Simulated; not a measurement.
# S16Tl8In8Cd, a composed functional: a self-consistent calculation at fixed positions

Program: an electronic-structure code (development build), plane waves with its own PAW datasets. The cell is a crystal's, with a point defect. It was generated, and needn't be a real material. It carries a charge of +1 e.

## Input

Lengths are in Å, energies in eV and positions fractional. Keys for the starting density, mixing and convergence are left out.

```yaml
crystal:
  lattice:
    - [5.733776, 3.299526, 0.11868]
    - [-3.734449, 6.446514, -0.057844]
    - [4.087226, 0.073927, 14.762341]
  atoms:
    - { symbol: S, position: [0.377278, 0.138856, 0.592097] }
    - { symbol: S, position: [0.377868, 0.643085, 0.584088] }
    - { symbol: S, position: [0.888775, 0.413659, 0.579176] }
    - { symbol: S, position: [0.867665, 0.916446, 0.593239] }
    - { symbol: S, position: [0.280116, 0.043997, 0.102915] }
    - { symbol: S, position: [0.304817, 0.516239, 0.103396] }
    - { symbol: S, position: [0.761195, 0.271503, 0.082955] }
    - { symbol: S, position: [0.795022, 0.762139, 0.09869] }
    - { symbol: S, position: [0.195946, 0.220378, 0.915288] }
    - { symbol: S, position: [0.238434, 0.678954, 0.904552] }
    - { symbol: S, position: [0.681302, 0.441502, 0.899524] }
    - { symbol: S, position: [0.699951, 0.985794, 0.904455] }
    - { symbol: S, position: [0.127993, 0.10966, 0.407741] }
    - { symbol: S, position: [0.101816, 0.576141, 0.405794] }
    - { symbol: S, position: [0.672791, 0.350869, 0.390232] }
    - { symbol: S, position: [0.618384, 0.85482, 0.394737] }
    - { symbol: Tl, position: [0.00428, 0.345128, 0.254668] }
    - { symbol: Tl, position: [0.063629, 0.801649, 0.242098] }
    - { symbol: Tl, position: [0.537633, 0.063714, 0.254812] }
    - { symbol: Tl, position: [0.525341, 0.588172, 0.262526] }
    - { symbol: Tl, position: [0.447354, 0.44373, 0.752638] }
    - { symbol: Tl, position: [0.471121, 0.945387, 0.747974] }
    - { symbol: Tl, position: [0.986633, 0.217151, 0.750355] }
    - { symbol: Tl, position: [0.985403, 0.676387, 0.74903] }
    - { symbol: In, position: [0.995662, 0.011635, 0.002864] }
    - { symbol: In, position: [0.97408, 0.48752, 0.997558] }
    - { symbol: In, position: [0.492107, 0.218201, 0.996196] }
    - { symbol: In, position: [0.513511, 0.74287, 0.996925] }
    - { symbol: In, position: [0.256939, 0.3626, 0.494682] }
    - { symbol: In, position: [0.239844, 0.85544, 0.500707] }
    - { symbol: In, position: [0.745797, 0.110529, 0.513372] }
    - { symbol: In, position: [0.743247, 0.639179, 0.496042] }
    - { symbol: Cd, position: [0.133173, 0.890538, 0.671585] }
kpoints:
  mp_grid: { grid: [3, 3, 2], shift: [0.0, 0.0, 0.5] }
magnetization:
  spin_polarized: false
scf:
  occupations: { method: fermi_dirac }
  lower_state_search: "off"
hamiltonian:
  pseudopotentials: { kind: paw }
  xc: { exchange: pbe, correlation: pbe }
total_charge: 1
basis:
  ecutwfc: 420
```

## Result

- Free energy: -159038.4214 eV per cell, -4819.3461 eV per atom (its zero depends on the PAW datasets)
- Energy extrapolated to zero smearing: -159038.3594 eV per cell
- Valence electrons: 323
- k-points at the start of the run: 9
- Spin: not polarised

Electrons near each atom are the smooth valence density's integral over a sphere (radii in Å: S 1.32, Tl 1.40, In 1.40, Cd 1.40). The spheres may overlap, only waves up to 11 Å⁻¹ are summed, and the values aren't ionic charges.

| Atom | Electrons |
|---|---|
| S 1 | 5.43 |
| S 2 | 5.51 |
| S 3 | 5.38 |
| S 4 | 5.61 |
| S 5 | 5.34 |
| S 6 | 5.26 |
| S 7 | 5.46 |
| S 8 | 5.31 |
| S 9 | 5.46 |
| S 10 | 5.32 |
| S 11 | 5.34 |
| S 12 | 5.43 |
| S 13 | 5.35 |
| S 14 | 5.40 |
| S 15 | 5.31 |
| S 16 | 5.32 |
| Tl 17 | 11.23 |
| Tl 18 | 11.17 |
| Tl 19 | 11.17 |
| Tl 20 | 11.19 |
| Tl 21 | 11.20 |
| Tl 22 | 11.22 |
| Tl 23 | 11.26 |
| Tl 24 | 11.49 |
| In 25 | 11.48 |
| In 26 | 11.54 |
| In 27 | 11.78 |
| In 28 | 11.40 |
| In 29 | 11.54 |
| In 30 | 11.62 |
| In 31 | 11.59 |
| In 32 | 11.57 |
| Cd 33 | 19.54 |

Long-wave Fourier components of the smooth valence density, as the integral over the cell of the density times exp(-iG·r), in electrons:

| h k l | d, Å | Re | Im |
|---|---|---|---|
| 0 0 1 | 14.680 | -10.5 | 16.2 |
| 0 1 0 | 7.376 | 10.5 | 10.0 |
| 0 0 2 | 7.340 | 22.1 | -12.0 |
| 0 1 -1 | 6.998 | -0.34 | -23.4 |
| 1 0 1 | 6.501 | 7.25 | 18.1 |
| 1 0 0 | 6.401 | 10.7 | -13.9 |
| 0 1 1 | 6.247 | -11.5 | 2.69 |
| 0 1 -2 | 5.613 | -13.1 | 7.93 |
| 1 0 2 | 5.573 | -17.8 | -0.24 |
| 1 0 -1 | 5.389 | -21.3 | -2.57 |
| 1 -1 1 | 4.949 | 11.2 | 9.32 |
| 1 1 0 | 4.915 | 10.4 | -4.63 |
| 0 0 3 | 4.893 | 18.5 | 1.01 |
| 0 1 2 | 4.871 | 9.23 | -26.2 |

This state isn't known to be the ground state.
